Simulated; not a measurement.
# CaSnF6, PBE: a self-consistent calculation at fixed positions

Program: an electronic-structure code (development build), plane waves with its own PAW datasets. The cell is a known structure type with other elements put in, at an estimated volume. It was generated, and needn't be a real material.

## Input

Lengths are in Å, energies in eV and positions fractional. Keys for the starting density, mixing and convergence are left out.

```yaml
crystal:
  lattice:
    - [2.700043, 4.676609, 0.0]
    - [-2.700043, 4.676609, 0.0]
    - [-2.700043, 1.558866, 4.808582]
  atoms:
    - { symbol: Ca, position: [0.5, 0.0, 0.5] }
    - { symbol: Sn, position: [0.0, 0.0, 0.0] }
    - { symbol: F, position: [0.421, 0.56, 0.249] }
    - { symbol: F, position: [0.019, 0.172, 0.249] }
    - { symbol: F, position: [0.809, 0.77, 0.249] }
    - { symbol: F, position: [0.579, 0.44, 0.751] }
    - { symbol: F, position: [0.981, 0.828, 0.751] }
    - { symbol: F, position: [0.191, 0.23, 0.751] }
kpoints:
  mp_grid: { grid: [4, 5, 4], shift: [0.5, 0.0, 0.5] }
magnetization:
  spin_polarized: false
scf:
  occupations: { method: gaussian, width: 0.0498 }
  lower_state_search: "off"
hamiltonian:
  pseudopotentials: { kind: paw }
  xc: pbe
basis:
  ecutwfc: 420
```

## Result

- Free energy: -12697.9830 eV per cell, -1587.2479 eV per atom (its zero depends on the PAW datasets)
- Energy extrapolated to zero smearing: -12697.9830 eV per cell
- Valence electrons: 66
- k-points at the start of the run: 40
- Spin: not polarised

Electrons near each atom are the smooth valence density's integral over a sphere (radii in Å: Ca 1.40, Sn 1.40, F 0.96). The spheres may overlap, only waves up to 11 Å⁻¹ are summed, and the values aren't ionic charges.

| Atom | Electrons |
|---|---|
| Ca 1 | 8.27 |
| Sn 2 | 12.40 |
| F 3 | 6.68 |
| F 4 | 6.68 |
| F 5 | 6.68 |
| F 6 | 6.68 |
| F 7 | 6.68 |
| F 8 | 6.68 |

Long-wave Fourier components of the smooth valence density, as its integral over the cell times exp(-iG·r), in electrons:

| h k l | d, Å | Re | Im |
|---|---|---|---|
| 0 0 1 | 4.809 | 3.42 | 0.00 |
| 0 1 1 | 4.449 | 9.14 | 0.00 |
| 1 0 0 | 4.449 | 9.14 | 0.00 |
| 1 1 0 | 4.449 | 9.14 | 0.00 |
| 0 1 0 | 3.924 | 12.1 | 0.00 |
| 1 0 -1 | 3.924 | 12.1 | 0.00 |
| 1 1 1 | 3.924 | 12.1 | 0.00 |
| 0 1 2 | 2.856 | 16.7 | 0.00 |
| 1 1 -1 | 2.856 | 16.7 | 0.00 |
| 1 0 1 | 2.856 | 16.7 | 0.00 |
| 1 2 1 | 2.700 | -1.27 | 0.00 |
| 1 -1 -1 | 2.700 | -1.27 | 0.00 |
| 2 1 0 | 2.700 | -1.27 | 0.00 |
| 1 0 -2 | 2.455 | -2.67 | 0.00 |

This state isn't known to be the ground state.
